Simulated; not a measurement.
# Ni4P4Se4, a composed functional: a self-consistent calculation at fixed positions

Program: an electronic-structure code (development build), plane waves with its own PAW datasets. The cell is a known structure type with other elements put in, then strained and with its atoms displaced. It was generated, and needn't be a real material.

## Input

Lengths are in Å, energies in eV and positions fractional. Keys for the starting density, mixing and convergence are left out.

```yaml
crystal:
  lattice:
    - [5.674995, 0.092732, 0.010011]
    - [0.092732, 5.601799, 0.054183]
    - [0.010011, 0.054183, 5.718362]
  atoms:
    - { symbol: Ni, position: [0.009816, 0.023695, 0.988969] }
    - { symbol: Ni, position: [0.495795, 0.979819, 0.485702] }
    - { symbol: Ni, position: [0.545217, 0.461545, 0.97535] }
    - { symbol: Ni, position: [0.03044, 0.492665, 0.443604] }
    - { symbol: P, position: [0.662461, 0.624235, 0.656642] }
    - { symbol: P, position: [0.848358, 0.354335, 0.100117] }
    - { symbol: P, position: [0.129961, 0.882025, 0.375302] }
    - { symbol: P, position: [0.447901, 0.141044, 0.862714] }
    - { symbol: Se, position: [0.367604, 0.347914, 0.345533] }
    - { symbol: Se, position: [0.095243, 0.618979, 0.924025] }
    - { symbol: Se, position: [0.917113, 0.130947, 0.6382] }
    - { symbol: Se, position: [0.63914, 0.914822, 0.132187] }
kpoints:
  mp_grid: { grid: [3, 3, 3], shift: [0.0, 0.0, 0.0] }
magnetization:
  spin_polarized: false
scf:
  occupations: { method: fermi_dirac, width: 0.0117 }
  lower_state_search: "off"
hamiltonian:
  pseudopotentials: { kind: paw }
  xc: { exchange: r2scan, correlation: pbe }
basis:
  ecutwfc: 500
```

## Result

- Free energy: -48325.5591 eV per cell, -4027.1299 eV per atom (its zero depends on the PAW datasets)
- Energy extrapolated to zero smearing: -48325.5566 eV per cell
- Valence electrons: 156
- k-points at the start of the run: 14
- Spin: not polarised

Electrons near each atom are the smooth valence density's integral over a sphere (radii in Å: Ni 1.38, P 1.39, Se 1.40). The spheres may overlap, only waves up to 11 Å⁻¹ are summed, and the values aren't ionic charges.

| Atom | Electrons |
|---|---|
| Ni 1 | 18.32 |
| Ni 2 | 18.15 |
| Ni 3 | 18.68 |
| Ni 4 | 18.07 |
| P 5 | 4.50 |
| P 6 | 5.33 |
| P 7 | 4.62 |
| P 8 | 4.94 |
| Se 9 | 15.34 |
| Se 10 | 15.16 |
| Se 11 | 15.33 |
| Se 12 | 15.39 |

Long-wave Fourier components of the smooth valence density, as its integral over the cell times exp(-iG·r), in electrons:

| h k l | d, Å | Re | Im |
|---|---|---|---|
| 0 0 1 | 5.718 | 6.50 | -7.24 |
| 1 0 0 | 5.673 | 4.91 | 1.75 |
| 0 1 0 | 5.599 | 3.53 | -10.8 |
| 1 1 0 | 4.052 | -4.81 | 17.0 |
| 0 1 1 | 4.039 | -3.24 | 13.3 |
| 1 0 1 | 4.033 | -2.57 | 24.9 |
| 1 0 -1 | 4.021 | 7.59 | -6.39 |
| 0 1 -1 | 3.963 | -3.24 | 8.77 |
| 1 -1 0 | 3.921 | -1.74 | 13.9 |
| 1 1 1 | 3.331 | 47.9 | 28.5 |
| 1 1 -1 | 3.281 | 28.0 | -17.6 |
| 1 -1 -1 | 3.251 | 28.4 | -10.2 |
| 1 -1 1 | 3.217 | 32.5 | -10.3 |
| 0 0 2 | 2.859 | 48.2 | 14.7 |

This state isn't known to be the ground state.
